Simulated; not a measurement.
# Sm4Ge6Li4, RPBE: a self-consistent calculation at fixed positions

Program: an electronic-structure code (development build), plane waves with its own PAW datasets. The cell is a slab in vacuum. It was generated, and needn't be a real material.

## Input

Lengths are in Å, energies in eV and positions fractional. Keys for the starting density, mixing and convergence are left out.

```yaml
crystal:
  lattice:
    - [4.346653, 0.0, 0.0]
    - [2.19946, 9.163915, 0.0]
    - [0.0, 0.0, 22.65728021]
  atoms:
    - { symbol: Sm, position: [0.456659, 0.103237, 0.62129813] }
    - { symbol: Sm, position: [0.549927, 0.891199, 0.47050854] }
    - { symbol: Sm, position: [0.63075, 0.698071, 0.62484465] }
    - { symbol: Sm, position: [0.3479, 0.319192, 0.46844875] }
    - { symbol: Ge, position: [0.038009, 0.879127, 0.37682636] }
    - { symbol: Ge, position: [0.945474, 0.116113, 0.52485789] }
    - { symbol: Ge, position: [0.930685, 0.121597, 0.4150807] }
    - { symbol: Ge, position: [0.069781, 0.868718, 0.56985769] }
    - { symbol: Ge, position: [0.279296, 0.4308, 0.61994204] }
    - { symbol: Ge, position: [0.73707, 0.555619, 0.46867813] }
    - { symbol: Li, position: [0.20056, 0.619458, 0.5248369] }
    - { symbol: Li, position: [0.809901, 0.388493, 0.37515536] }
    - { symbol: Li, position: [0.817985, 0.378063, 0.56485944] }
    - { symbol: Li, position: [0.196833, 0.618641, 0.41721436] }
kpoints:
  mp_grid: { grid: [4, 2, 1], shift: [0.5, 0.5, 0.0] }
magnetization:
  spin_polarized: false
scf:
  occupations: { method: fermi_dirac }
  lower_state_search: "off"
hamiltonian:
  pseudopotentials: { kind: paw }
  xc: rpbe
efield:
  axis: 3
  dipole_correction: true
  amplitude: 0.04
basis:
  ecutwfc: 420
```

## Result

- Free energy: -59631.5792 eV per cell, -4259.3985 eV per atom (its zero depends on the PAW datasets)
- Energy extrapolated to zero smearing: -59629.9793 eV per cell
- Valence electrons: 160
- k-points at the start of the run: 4
- Spin: not polarised

Electrons near each atom are the smooth valence density's integral over a sphere (radii in Å: Sm 1.40, Ge 1.40, Li 1.40). The spheres may overlap, only waves up to 11 Å⁻¹ are summed, and the values aren't ionic charges.

| Atom | Electrons |
|---|---|
| Sm 1 | 13.68 |
| Sm 2 | 13.70 |
| Sm 3 | 13.68 |
| Sm 4 | 13.74 |
| Ge 5 | 12.81 |
| Ge 6 | 13.10 |
| Ge 7 | 13.05 |
| Ge 8 | 13.06 |
| Ge 9 | 12.80 |
| Ge 10 | 13.01 |
| Li 11 | 3.00 |
| Li 12 | 2.62 |
| Li 13 | 2.98 |
| Li 14 | 2.91 |

Long-wave Fourier components of the smooth valence density, as its integral over the cell times exp(-iG·r), in electrons:

| h k l | d, Å | Re | Im |
|---|---|---|---|
| 0 0 1 | 22.657 | -136 | 12.1 |
| 0 0 2 | 11.329 | 77.1 | -14.2 |
| 0 1 0 | 9.164 | 17.6 | 0.91 |
| 0 1 1 | 8.495 | -15.7 | -6.22 |
| 0 1 -1 | 8.495 | -14.5 | 8.03 |
| 0 0 3 | 7.552 | -14.4 | 3.46 |
| 0 1 2 | 7.125 | 10.7 | 3.47 |
| 0 1 -2 | 7.125 | 6.30 | -13.4 |
| 0 1 3 | 5.828 | -5.41 | 6.21 |
| 0 1 -3 | 5.828 | 4.24 | 10.1 |
| 0 0 4 | 5.664 | -23.9 | 13.7 |
| 0 1 4 | 4.818 | 1.20 | -17.6 |
| 0 1 -4 | 4.818 | -13.0 | 1.30 |
| 0 2 0 | 4.582 | 7.46 | 3.65 |

This state isn't known to be the ground state.
